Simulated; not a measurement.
# Cs2FeF6Na, r2SCAN: a self-consistent calculation at fixed positions

Program: an electronic-structure code (development build), plane waves with its own PAW datasets. The cell is disordered. It was generated, and needn't be a real material.

## Input

Lengths are in Å, energies in eV and positions fractional. Keys for the starting density, mixing and convergence are left out.

```yaml
crystal:
  lattice:
    - [5.472371, 0.523654, -1.039046]
    - [1.667287, 7.042763, -0.135296]
    - [-0.560116, -0.340329, 5.038734]
  atoms:
    - { symbol: Cs, position: [0.656353, 0.308753, 0.890389] }
    - { symbol: Cs, position: [0.472501, 0.922766, 0.214694] }
    - { symbol: Fe, position: [0.151081, 0.154594, 0.643948] }
    - { symbol: F, position: [0.909729, 0.044857, 0.318437] }
    - { symbol: F, position: [0.315254, 0.679613, 0.777134] }
    - { symbol: F, position: [0.636841, 0.685878, 0.791835] }
    - { symbol: F, position: [0.356493, 0.857467, 0.662623] }
    - { symbol: F, position: [0.563394, 0.531469, 0.354912] }
    - { symbol: F, position: [0.083982, 0.710686, 0.031734] }
    - { symbol: Na, position: [0.976786, 0.552381, 0.592958] }
kpoints:
  mp_grid: { grid: [4, 3, 4], shift: [0.5, 0.5, 0.0] }
magnetization:
  spin_polarized: false
scf:
  occupations: { method: fermi_dirac }
  lower_state_search: "off"
hamiltonian:
  pseudopotentials: { kind: paw }
  xc: r2scan
basis:
  ecutwfc: 500
```

## Result

- Free energy: -22193.9448 eV per cell, -2219.3945 eV per atom (its zero depends on the PAW datasets)
- Energy extrapolated to zero smearing: -22193.8068 eV per cell
- Valence electrons: 85
- k-points at the start of the run: 24
- Spin: not polarised

Electrons near each atom are the smooth valence density's integral over a sphere (radii in Å: Cs 1.40, Fe 1.40, F 0.96, Na 1.40). The spheres may overlap, only waves up to 11 Å⁻¹ are summed, and the values aren't ionic charges.

| Atom | Electrons |
|---|---|
| Cs 1 | 6.69 |
| Cs 2 | 6.72 |
| Fe 3 | 15.15 |
| F 4 | 6.68 |
| F 5 | 6.66 |
| F 6 | 6.69 |
| F 7 | 6.73 |
| F 8 | 6.68 |
| F 9 | 6.58 |
| Na 10 | 8.33 |

Long-wave Fourier components of the smooth valence density, as the integral over the cell of the density times exp(-iG·r), in electrons:

| h k l | d, Å | Re | Im |
|---|---|---|---|
| 0 1 0 | 6.858 | 1.00 | 11.0 |
| 1 0 0 | 5.089 | 1.04 | -9.43 |
| 1 1 0 | 4.850 | 7.34 | -21.0 |
| 0 0 1 | 4.849 | -10.2 | 18.5 |
| 1 0 -1 | 4.136 | -20.5 | 3.13 |
| 1 1 -1 | 4.033 | -8.45 | 22.0 |
| 0 1 -1 | 3.988 | -0.04 | 12.8 |
| 0 1 1 | 3.931 | -4.70 | 2.65 |
| 1 -1 0 | 3.599 | 1.58 | -0.10 |
| 0 2 0 | 3.429 | -2.94 | -21.3 |
| 1 2 0 | 3.353 | -3.72 | -6.77 |
| 1 -1 -1 | 3.194 | -10.5 | -0.92 |
| 1 0 1 | 3.104 | 7.79 | 5.49 |
| 1 2 -1 | 3.057 | -9.59 | -0.40 |

This state isn't known to be the ground state. Spin polarisation was switched off, and a magnetic state may lie much lower.
